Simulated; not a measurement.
# BaZn3, a composed functional: a self-consistent calculation at fixed positions

Program: an electronic-structure code (development build), plane waves with its own PAW datasets. The cell is a known structure type with other elements put in, then strained and with its atoms displaced. It was generated, and needn't be a real material.

## Input

Lengths are in Å, energies in eV and positions fractional. Keys for the starting density, mixing and convergence are left out.

```yaml
crystal:
  lattice:
    - [4.433569, -0.004421, 0.007661]
    - [-0.004421, 4.424494, -0.002925]
    - [0.007661, -0.002925, 4.416046]
  atoms:
    - { symbol: Ba, position: [0.039431, 0.947941, 0.987803] }
    - { symbol: Zn, position: [0.031811, 0.517308, 0.469941] }
    - { symbol: Zn, position: [0.491565, 0.02509, 0.46991] }
    - { symbol: Zn, position: [0.498329, 0.499839, 0.002025] }
kpoints:
  mp_grid: { grid: [3, 3, 3], shift: [0, 0, 0] }
magnetization:
  spin_polarized: false
scf:
  occupations: { method: fermi_dirac, width: 0.0138 }
hamiltonian:
  pseudopotentials: { kind: paw }
  xc: { exchange: pbe, correlation: pbe, exx: { coeff: 0.353 } }
basis:
  ecutwfc: 420
```

## Result

The hybrid ran on the mesh above. Its free energy and density were then corrected to a 4×4×4 mesh, by adding the change that a PBE run showed between the two meshes.

- Free energy: -15910.2638 eV per cell, -3977.5660 eV per atom (its zero depends on the PAW datasets)
- Valence electrons: 46
- k-points at the start of the run: 14
- Spin: not polarised

Electrons near each atom are the smooth valence density's integral over a sphere (radii in Å: Ba 1.40, Zn 1.40). The spheres may overlap, only waves up to 11 Å⁻¹ are summed, and the values aren't ionic charges.

| Atom | Electrons |
|---|---|
| Ba 1 | 7.54 |
| Zn 2 | 11.16 |
| Zn 3 | 11.13 |
| Zn 4 | 11.15 |

Long-wave Fourier components of the smooth valence density, as its integral over the cell times exp(-iG·r), in electrons:

| h k l | d, Å | Re | Im |
|---|---|---|---|
| 1 0 0 | 4.434 | -4.53 | -4.08 |
| 0 1 0 | 4.425 | -4.55 | 1.42 |
| 0 0 1 | 4.416 | -3.84 | -3.45 |
| 1 -1 0 | 3.135 | -5.31 | -2.92 |
| 1 0 1 | 3.134 | -5.28 | 1.57 |
| 1 1 0 | 3.129 | -4.53 | 3.89 |
| 0 1 -1 | 3.128 | -4.95 | 1.15 |
| 0 1 1 | 3.123 | -5.28 | 1.92 |
| 1 0 -1 | 3.123 | -4.59 | 0.74 |
| 1 -1 1 | 2.560 | 24.5 | 2.68 |
| 1 1 1 | 2.555 | 25.2 | 0.13 |
| 1 -1 -1 | 2.552 | 24.5 | -3.14 |
| 1 1 -1 | 2.551 | 24.0 | -5.69 |
| 2 0 0 | 2.217 | 21.7 | -2.56 |

This state isn't known to be the ground state.
